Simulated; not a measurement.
# O6Y2H6, a composed functional: a self-consistent calculation at fixed positions

Program: an electronic-structure code (development build), plane waves with its own PAW datasets. The cell is a known structure type with other elements put in, at an estimated volume. It was generated, and needn't be a real material.

## Input

Lengths are in Å, energies in eV and positions fractional. Keys for the starting density, mixing and convergence are left out.

```yaml
crystal:
  lattice:
    - [6.308275, 0.0, 0.0]
    - [-3.154138, 5.463132, 0.0]
    - [0.0, 0.0, 3.576971]
  atoms:
    - { symbol: O, position: [0.3951, 0.3112, 0.25] }
    - { symbol: O, position: [0.0839, 0.3951, 0.75] }
    - { symbol: O, position: [0.6888, 0.0839, 0.25] }
    - { symbol: O, position: [0.6049, 0.6888, 0.75] }
    - { symbol: O, position: [0.9161, 0.6049, 0.25] }
    - { symbol: O, position: [0.3112, 0.9161, 0.75] }
    - { symbol: "Y", position: [0.33333, 0.66667, 0.25] }
    - { symbol: "Y", position: [0.66666, 0.33333, 0.75] }
    - { symbol: H, position: [0.277054, 0.135931, 0.25] }
    - { symbol: H, position: [0.141123, 0.277054, 0.75] }
    - { symbol: H, position: [0.864069, 0.141123, 0.25] }
    - { symbol: H, position: [0.722946, 0.864069, 0.75] }
    - { symbol: H, position: [0.858877, 0.722946, 0.25] }
    - { symbol: H, position: [0.135931, 0.858877, 0.75] }
kpoints:
  mp_grid: { grid: [4, 4, 5], shift: [0.0, 0.0, 0.5] }
magnetization:
  spin_polarized: false
scf:
  occupations: { method: cold, width: 0.1502 }
  lower_state_search: "off"
hamiltonian:
  pseudopotentials: { kind: paw }
  xc: { exchange: r2scan, correlation: pbe }
basis:
  ecutwfc: 500
```

## Result

- Free energy: -11240.3214 eV per cell, -802.8801 eV per atom (its zero depends on the PAW datasets)
- Energy extrapolated to zero smearing: -11240.3214 eV per cell
- Valence electrons: 64
- k-points at the start of the run: 12
- Spin: not polarised

Electrons near each atom are the smooth valence density's integral over a sphere (radii in Å: O 0.95, Y 1.40, H 0.66). The spheres may overlap, only waves up to 11 Å⁻¹ are summed, and the values aren't ionic charges.

| Atom | Electrons |
|---|---|
| O 1 | 5.90 |
| O 2 | 5.90 |
| O 3 | 5.90 |
| O 4 | 5.90 |
| O 5 | 5.90 |
| O 6 | 5.90 |
| Y 7 | 8.75 |
| Y 8 | 8.75 |
| H 9 | 1.04 |
| H 10 | 1.04 |
| H 11 | 1.04 |
| H 12 | 1.04 |
| H 13 | 1.04 |
| H 14 | 1.04 |

Long-wave Fourier components of the smooth valence density, as its integral over the cell times exp(-iG·r), in electrons:

| h k l | d, Å | Re | Im |
|---|---|---|---|
| 0 1 0 | 5.463 | -10.1 | 0.00 |
| 1 0 0 | 5.463 | -10.1 | 0.00 |
| 1 -1 0 | 5.463 | -10.1 | 0.00 |
| 2 -1 0 | 3.154 | -0.38 | 0.00 |
| 1 1 0 | 3.154 | -0.38 | 0.00 |
| 1 -2 0 | 3.154 | -0.38 | 0.00 |
| 0 1 1 | 2.993 | 0.96 | 0.00 |
| 0 1 -1 | 2.993 | -0.96 | 0.00 |
| 1 0 1 | 2.993 | -0.96 | 0.00 |
| 1 0 -1 | 2.993 | 0.96 | 0.00 |
| 1 -1 1 | 2.993 | 0.96 | 0.00 |
| 1 -1 -1 | 2.993 | -0.96 | 0.00 |
| 0 2 0 | 2.732 | -5.89 | 0.00 |
| 2 0 0 | 2.732 | -5.89 | 0.00 |

This state isn't known to be the ground state.
